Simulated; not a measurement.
# LiHAg2, BLYP: a self-consistent calculation at fixed positions

Program: an electronic-structure code (development build), plane waves with its own PAW datasets. The cell is a known structure type with other elements put in, then strained and with its atoms displaced. It was generated, and needn't be a real material.

## Input

Lengths are in Å, energies in eV and positions fractional. Keys for the starting density, mixing and convergence are left out.

```yaml
crystal:
  lattice:
    - [-0.00467, 2.958717, 2.982962]
    - [2.948318, -0.000759, 2.97905]
    - [2.954438, 2.960926, -0.006879]
  atoms:
    - { symbol: Li, position: [0.448394, 0.522297, 0.534773] }
    - { symbol: H, position: [0.971623, 0.976815, 0.045769] }
    - { symbol: Ag, position: [0.18335, 0.319717, 0.253344] }
    - { symbol: Ag, position: [0.809407, 0.745828, 0.729659] }
kpoints:
  mp_grid: { grid: [5, 5, 5], shift: [0.0, 0.5, 0.0] }
magnetization:
  spin_polarized: false
scf:
  occupations: { method: fermi_dirac }
  lower_state_search: "off"
hamiltonian:
  pseudopotentials: { kind: paw }
  xc: blyp
basis:
  ecutwfc: 420
```

## Result

- Free energy: -15430.4523 eV per cell, -3857.6131 eV per atom (its zero depends on the PAW datasets)
- Energy extrapolated to zero smearing: -15430.4324 eV per cell
- Valence electrons: 42
- k-points at the start of the run: 63
- Spin: not polarised

Electrons near each atom are the smooth valence density's integral over a sphere (radii in Å: Li 1.40, H 0.66, Ag 1.40). The spheres may overlap, only waves up to 11 Å⁻¹ are summed, and the values aren't ionic charges.

| Atom | Electrons |
|---|---|
| Li 1 | 3.33 |
| H 2 | 0.50 |
| Ag 3 | 18.16 |
| Ag 4 | 18.17 |

Long-wave Fourier components of the smooth valence density, as its integral over the cell times exp(-iG·r), in electrons:

| h k l | d, Å | Re | Im |
|---|---|---|---|
| 0 0 1 | 3.431 | -3.32 | 0.13 |
| 1 0 0 | 3.427 | 9.50 | -0.28 |
| 0 1 0 | 3.421 | -7.50 | 1.68 |
| 1 1 1 | 3.420 | -3.73 | 0.41 |
| 1 1 0 | 2.984 | -22.0 | 5.10 |
| 1 0 1 | 2.960 | -21.2 | -1.67 |
| 0 1 1 | 2.954 | -21.2 | 2.86 |
| 1 0 -1 | 2.103 | 17.5 | 0.47 |
| 0 1 -1 | 2.103 | 18.9 | -4.22 |
| 2 1 1 | 2.101 | 17.5 | -1.16 |
| 1 2 1 | 2.096 | 18.5 | -5.98 |
| 1 1 2 | 2.091 | 19.5 | -1.84 |
| 1 -1 0 | 2.090 | 15.7 | 3.93 |
| 1 1 -1 | 1.799 | 2.24 | -1.16 |

This state isn't known to be the ground state.
